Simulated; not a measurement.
# Cl2Bi2O2, PBE with spin-orbit coupling: a self-consistent calculation at fixed positions

Program: an electronic-structure code (development build), plane waves with its own PAW datasets. The cell is a crystal's, with a point defect. It was generated, and needn't be a real material. It carries a charge of -1 e.

## Input

Lengths are in Å, energies in eV and positions fractional. Keys for the starting density, mixing and convergence are left out.

```yaml
crystal:
  lattice:
    - [3.874505, -0.007826, -0.001633]
    - [-0.007826, 3.871941, 0.014514]
    - [-0.003093, 0.027487, 7.310529]
  atoms:
    - { symbol: Cl, position: [0.999729, 0.501928, 0.162221] }
    - { symbol: Bi, position: [0.485689, 0.997468, 0.830684] }
    - { symbol: O, position: [0.000314, 0.001054, 0.997399] }
    - { symbol: O, position: [0.49771, 0.47086, 0.002154] }
    - { symbol: Cl, position: [0.003536, 0.489394, 0.633581] }
    - { symbol: Bi, position: [0.505769, 0.008987, 0.359019] }
kpoints:
  mp_grid: { grid: [5, 5, 3], shift: [0.0, 0.0, 0.5] }
magnetization:
  noncollinear: true
  spin_orbit: true
scf:
  occupations: { method: fermi_dirac, width: 0.0192 }
hamiltonian:
  pseudopotentials: { kind: paw_fr }
  xc: pbe
total_charge: -1
basis:
  ecutwfc: 420
```

## Result

- Free energy: -28156.2113 eV per cell, -4692.7019 eV per atom (its zero depends on the PAW datasets)
- Energy extrapolated to zero smearing: -28156.2108 eV per cell
- Valence electrons: 57
- k-points at the start of the run: 38
- Spin: spinor wavefunctions, with every site's spin moment under 0.01 μB

Electrons near each atom are the smooth valence density's integral over a sphere (radii in Å: Cl 1.28, Bi 1.40, O 0.95). The spheres may overlap, only waves up to 11 Å⁻¹ are summed, and the values aren't ionic charges.

| Atom | Electrons |
|---|---|
| Cl 1 | 6.18 |
| Bi 2 | 12.85 |
| O 3 | 5.58 |
| O 4 | 5.58 |
| Cl 5 | 6.29 |
| Bi 6 | 12.81 |

Long-wave Fourier components of the smooth valence density, as the integral over the cell of the density times exp(-iG·r), in electrons:

| h k l | d, Å | Re | Im |
|---|---|---|---|
| 0 0 1 | 7.310 | 8.65 | 0.62 |
| 1 0 0 | 3.874 | -10.4 | -0.69 |
| 0 1 0 | 3.872 | 10.5 | -1.61 |
| 0 0 2 | 3.655 | 0.51 | 9.05 |
| 0 1 1 | 3.432 | -0.94 | 1.13 |
| 1 0 -1 | 3.425 | -0.25 | 0.51 |
| 1 0 1 | 3.422 | 1.78 | -1.71 |
| 0 1 -1 | 3.411 | -0.37 | -1.75 |
| 1 -1 0 | 2.744 | -12.0 | -1.11 |
| 1 1 0 | 2.733 | -11.9 | 0.58 |
| 0 1 2 | 2.668 | -3.24 | 17.4 |
| 1 0 -2 | 2.660 | 3.18 | 17.8 |
| 1 0 2 | 2.658 | 3.59 | -17.4 |
| 0 1 -2 | 2.648 | -3.41 | -18.8 |

This state isn't known to be the ground state.
